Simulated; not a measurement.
# Mo2O8Cl2Fe2, a composed functional: a self-consistent calculation at fixed positions

Program: an electronic-structure code (development build), plane waves with its own PAW datasets. The cell is disordered. It was generated, and needn't be a real material.

## Input

Lengths are in Å, energies in eV and positions fractional. Keys for the starting density, mixing and convergence are left out.

```yaml
crystal:
  lattice:
    - [4.981291, 0.110999, 0.564245]
    - [-0.50932, 6.669165, 0.761646]
    - [-1.35628, 0.017681, 7.316565]
  atoms:
    - { symbol: Mo, position: [0.692605, 0.395172, 0.220817] }
    - { symbol: Mo, position: [0.772375, 0.882935, 0.868567] }
    - { symbol: O, position: [0.091732, 0.167528, 0.669502] }
    - { symbol: O, position: [0.536561, 0.503153, 0.855958] }
    - { symbol: O, position: [0.875178, 0.012387, 0.208267] }
    - { symbol: O, position: [0.203281, 0.172549, 0.360217] }
    - { symbol: O, position: [0.209738, 0.49144, 0.344622] }
    - { symbol: O, position: [0.708511, 0.124471, 0.536298] }
    - { symbol: O, position: [0.499885, 0.229733, 0.742948] }
    - { symbol: O, position: [0.225012, 0.871748, 0.665847] }
    - { symbol: Cl, position: [0.279998, 0.697859, 0.054861] }
    - { symbol: Cl, position: [0.214027, 0.239764, 0.991785] }
    - { symbol: Fe, position: [0.512083, 0.806632, 0.398144] }
    - { symbol: Fe, position: [0.942235, 0.540008, 0.625476] }
kpoints:
  mp_grid: { grid: [4, 3, 3], shift: [0.5, 0.0, 0.5] }
magnetization:
  spin_polarized: false
scf:
  occupations: { method: fermi_dirac, width: 0.1 }
  lower_state_search: "off"
hamiltonian:
  pseudopotentials: { kind: paw }
  xc: { exchange: { b88: 0.36, rpw86: 0.64 }, correlation: pbe }
basis:
  ecutwfc: 420
```

## Result

- Free energy: -25685.9882 eV per cell, -1834.7134 eV per atom (its zero depends on the PAW datasets)
- Energy extrapolated to zero smearing: -25685.4567 eV per cell
- Valence electrons: 122
- k-points at the start of the run: 18
- Spin: not polarised

Electrons near each atom are the smooth valence density's integral over a sphere (radii in Å: Mo 1.40, O 0.95, Cl 1.28, Fe 1.40). The spheres may overlap, only waves up to 11 Å⁻¹ are summed, and the values aren't ionic charges.

| Atom | Electrons |
|---|---|
| Mo 1 | 11.71 |
| Mo 2 | 11.72 |
| O 3 | 5.16 |
| O 4 | 5.24 |
| O 5 | 5.23 |
| O 6 | 5.14 |
| O 7 | 5.26 |
| O 8 | 5.20 |
| O 9 | 5.16 |
| O 10 | 5.23 |
| Cl 11 | 6.03 |
| Cl 12 | 5.96 |
| Fe 13 | 14.64 |
| Fe 14 | 14.64 |

Long-wave Fourier components of the smooth valence density, as its integral over the cell times exp(-iG·r), in electrons:

| h k l | d, Å | Re | Im |
|---|---|---|---|
| 0 0 1 | 7.365 | -13.1 | 3.56 |
| 0 1 0 | 6.674 | -2.77 | 1.79 |
| 0 1 1 | 5.285 | -1.40 | 0.45 |
| 1 0 0 | 4.999 | -2.89 | 7.66 |
| 0 1 -1 | 4.664 | 2.54 | -4.63 |
| 1 0 -1 | 4.269 | -0.64 | -9.12 |
| 1 -1 0 | 4.064 | -0.30 | 7.56 |
| 1 0 1 | 4.015 | -4.10 | 11.9 |
| 1 1 0 | 3.941 | -5.84 | -6.13 |
| 1 -1 -1 | 3.771 | 6.15 | -3.92 |
| 0 0 2 | 3.682 | -11.2 | 3.56 |
| 1 1 1 | 3.507 | 4.25 | 1.33 |
| 1 1 -1 | 3.444 | 22.1 | 22.9 |
| 0 1 2 | 3.409 | -6.58 | 19.3 |

This state isn't known to be the ground state.
